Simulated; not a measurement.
# Nb2Y2O8, PBE: a self-consistent calculation at fixed positions

Program: an electronic-structure code (development build), plane waves with its own PAW datasets. The cell is disordered. It was generated, and needn't be a real material.

## Input

Lengths are in Å, energies in eV and positions fractional. Keys for the starting density, mixing and convergence are left out.

```yaml
crystal:
  lattice:
    - [5.29758, -0.11979, -0.132105]
    - [0.350012, 6.472698, 0.782998]
    - [-1.218523, -0.648436, 5.125552]
  atoms:
    - { symbol: Nb, position: [0.073198, 0.853615, 0.323369] }
    - { symbol: Nb, position: [0.343378, 0.152685, 0.75799] }
    - { symbol: "Y", position: [0.765192, 0.25013, 0.449257] }
    - { symbol: "Y", position: [0.699931, 0.546339, 0.943651] }
    - { symbol: O, position: [0.487036, 0.816603, 0.618691] }
    - { symbol: O, position: [0.211946, 0.2288, 0.293067] }
    - { symbol: O, position: [0.69584, 0.937773, 0.977179] }
    - { symbol: O, position: [0.410533, 0.020769, 0.188071] }
    - { symbol: O, position: [0.290198, 0.414615, 0.075841] }
    - { symbol: O, position: [0.576603, 0.632443, 0.385482] }
    - { symbol: O, position: [0.141217, 0.487798, 0.37161] }
    - { symbol: O, position: [0.966395, 0.018297, 0.868316] }
kpoints:
  mp_grid: { grid: [4, 3, 4], shift: [0.5, 0.5, 0.5] }
magnetization:
  spin_polarized: false
scf:
  occupations: { method: fermi_dirac }
  lower_state_search: "off"
hamiltonian:
  pseudopotentials: { kind: paw }
  xc: pbe
basis:
  ecutwfc: 420
```

## Result

- Free energy: -21325.4023 eV per cell, -1777.1169 eV per atom (its zero depends on the PAW datasets)
- Energy extrapolated to zero smearing: -21325.2385 eV per cell
- Valence electrons: 96
- k-points at the start of the run: 24
- Spin: not polarised

Electrons near each atom are the smooth valence density's integral over a sphere (radii in Å: Nb 1.40, Y 1.40, O 0.95). The spheres may overlap, only waves up to 11 Å⁻¹ are summed, and the values aren't ionic charges.

| Atom | Electrons |
|---|---|
| Nb 1 | 10.86 |
| Nb 2 | 10.97 |
| Y 3 | 8.79 |
| Y 4 | 8.71 |
| O 5 | 5.43 |
| O 6 | 5.42 |
| O 7 | 5.45 |
| O 8 | 5.46 |
| O 9 | 5.42 |
| O 10 | 5.39 |
| O 11 | 5.44 |
| O 12 | 5.42 |

Long-wave Fourier components of the smooth valence density, as the integral over the cell of the density times exp(-iG·r), in electrons:

| h k l | d, Å | Re | Im |
|---|---|---|---|
| 0 1 0 | 6.526 | 9.53 | -5.42 |
| 0 0 1 | 5.138 | -1.50 | -10.4 |
| 1 0 0 | 5.130 | -6.43 | -6.46 |
| 1 0 -1 | 4.193 | 5.29 | 12.5 |
| 1 1 0 | 4.082 | -6.65 | -4.79 |
| 0 1 -1 | 4.059 | -1.00 | -7.19 |
| 0 1 1 | 4.016 | 5.41 | 5.73 |
| 1 -1 0 | 3.986 | 11.2 | -3.45 |
| 1 1 -1 | 3.575 | -13.8 | 8.79 |
| 1 -1 -1 | 3.482 | 11.5 | -4.56 |
| 0 2 0 | 3.263 | 5.90 | 0.27 |
| 1 0 1 | 3.247 | -9.78 | -3.87 |
| 1 1 1 | 2.917 | -2.39 | 3.64 |
| 1 -1 1 | 2.897 | 11.1 | 0.84 |

This state isn't known to be the ground state.
